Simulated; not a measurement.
# CdO2Cl2, a composed functional: a self-consistent calculation at fixed positions

Program: an electronic-structure code (development build), plane waves with its own PAW datasets. The cell is a known structure type with other elements put in, at an estimated volume. It was generated, and needn't be a real material.

## Input

Lengths are in Å, energies in eV and positions fractional. Keys for the starting density, mixing and convergence are left out.

```yaml
crystal:
  lattice:
    - [-3.987226, 0.0, 0.0]
    - [0.0, -4.173625, 4.117856]
    - [0.0, 4.173625, 4.117856]
  atoms:
    - { symbol: Cd, position: [0.0, 0.0, 0.0] }
    - { symbol: O, position: [0.0, 0.75, 0.25] }
    - { symbol: O, position: [0.0, 0.25, 0.75] }
    - { symbol: Cl, position: [0.5, 0.226, 0.226] }
    - { symbol: Cl, position: [0.5, 0.774, 0.774] }
kpoints:
  mp_grid: { grid: [5, 3, 3], shift: [0.5, 0.0, 0.0] }
magnetization:
  spin_polarized: false
scf:
  occupations: { method: fermi_dirac }
  lower_state_search: "off"
hamiltonian:
  pseudopotentials: { kind: paw }
  xc: { exchange: rpw86, correlation: pbe }
basis:
  ecutwfc: 420
```

## Result

- Free energy: -11629.5600 eV per cell, -2325.9120 eV per atom (its zero depends on the PAW datasets)
- Energy extrapolated to zero smearing: -11629.3077 eV per cell
- Valence electrons: 46
- k-points at the start of the run: 12
- Spin: not polarised

Electrons near each atom are the smooth valence density's integral over a sphere (radii in Å: Cd 1.40, O 0.95, Cl 1.28). The spheres may overlap, only waves up to 11 Å⁻¹ are summed, and the values aren't ionic charges.

| Atom | Electrons |
|---|---|
| Cd 1 | 18.69 |
| O 2 | 5.22 |
| O 3 | 5.22 |
| Cl 4 | 5.98 |
| Cl 5 | 5.98 |

Long-wave Fourier components of the smooth valence density, as its integral over the cell times exp(-iG·r), in electrons:

| h k l | d, Å | Re | Im |
|---|---|---|---|
| 0 0 1 | 5.863 | 19.2 | 0.00 |
| 0 1 0 | 5.863 | 19.2 | 0.00 |
| 0 1 -1 | 4.174 | 15.2 | 0.00 |
| 0 1 1 | 4.118 | 16.7 | 0.00 |
| 1 0 0 | 3.987 | 16.1 | 0.00 |
| 1 0 1 | 3.297 | 12.9 | 0.00 |
| 1 0 -1 | 3.297 | 12.9 | 0.00 |
| 1 1 0 | 3.297 | 12.9 | 0.00 |
| 1 -1 0 | 3.297 | 12.9 | 0.00 |
| 0 0 2 | 2.931 | -1.55 | 0.00 |
| 0 2 0 | 2.931 | -1.55 | 0.00 |
| 1 1 -1 | 2.883 | -1.80 | 0.00 |
| 1 -1 1 | 2.883 | -1.80 | 0.00 |
| 1 1 1 | 2.865 | 27.4 | 0.00 |

This state isn't known to be the ground state.
